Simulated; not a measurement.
# HgPbAg2S4, a composed functional: a self-consistent calculation at fixed positions

Program: an electronic-structure code (development build), plane waves with its own PAW datasets. The cell is a known structure type with other elements put in, at an estimated volume. It was generated, and needn't be a real material.

## Input

Lengths are in Å, energies in eV and positions fractional. Keys for the starting density, mixing and convergence are left out.

```yaml
crystal:
  lattice:
    - [0.0, 5.770134, 0.0]
    - [5.770134, 0.0, 0.0]
    - [2.885067, 2.885067, -5.615224]
  atoms:
    - { symbol: Hg, position: [0.0, 0.0, 0.0] }
    - { symbol: Pb, position: [0.5, 0.5, 0.0] }
    - { symbol: Ag, position: [0.25, 0.75, 0.5] }
    - { symbol: Ag, position: [0.75, 0.25, 0.5] }
    - { symbol: S, position: [0.60342, 0.60342, 0.27356] }
    - { symbol: S, position: [0.39658, 0.87698, 0.72644] }
    - { symbol: S, position: [0.12302, 0.12302, 0.27356] }
    - { symbol: S, position: [0.87698, 0.39658, 0.72644] }
kpoints:
  mp_grid: { grid: [2, 2, 2], shift: [0, 0, 0] }
magnetization:
  spin_polarized: false
scf:
  occupations: { method: fermi_dirac }
hamiltonian:
  pseudopotentials: { kind: paw }
  xc:
    exchange: pbe
    correlation: pbe
    exx: [{ coeff: 0.226, omega: 0.59 }, { coeff: 0.072 }]
basis:
  ecutwfc: 420
```

## Result

The hybrid ran on the mesh above. Its free energy and density were then corrected to a 4×4×3 mesh, by adding the change that a PBE run showed between the two meshes.

- Free energy: -44521.2120 eV per cell, -5565.1515 eV per atom (its zero depends on the PAW datasets)
- Valence electrons: 96
- k-points at the start of the run: 4
- Spin: not polarised

Electrons near each atom are the smooth valence density's integral over a sphere (radii in Å: Hg 1.40, Pb 1.40, Ag 1.40, S 1.32). The spheres may overlap, only waves up to 11 Å⁻¹ are summed, and the values aren't ionic charges.

| Atom | Electrons |
|---|---|
| Hg 1 | 18.51 |
| Pb 2 | 12.11 |
| Ag 3 | 18.32 |
| Ag 4 | 18.32 |
| S 5 | 5.43 |
| S 6 | 5.43 |
| S 7 | 5.43 |
| S 8 | 5.43 |

Long-wave Fourier components of the smooth valence density, as its integral over the cell times exp(-iG·r), in electrons:

| h k l | d, Å | Re | Im |
|---|---|---|---|
| 0 0 1 | 5.615 | -7.76 | 0.00 |
| 0 1 0 | 5.132 | 5.16 | 0.00 |
| 0 1 1 | 5.132 | 5.16 | 0.00 |
| 1 0 0 | 5.132 | 5.16 | 0.00 |
| 1 0 1 | 5.132 | 5.16 | 0.00 |
| 1 1 1 | 4.080 | -5.38 | 0.00 |
| 1 -1 0 | 4.080 | -5.39 | 0.00 |
| 1 1 0 | 3.301 | 48.5 | -12.0 |
| 1 1 2 | 3.301 | 48.5 | 12.0 |
| 1 -1 1 | 3.301 | 48.5 | -12.0 |
| 1 -1 -1 | 3.301 | 48.5 | 12.0 |
| 0 1 2 | 3.140 | 5.84 | 0.00 |
| 0 1 -1 | 3.140 | 5.84 | 0.00 |
| 1 0 2 | 3.140 | 5.84 | 0.00 |

This state isn't known to be the ground state.
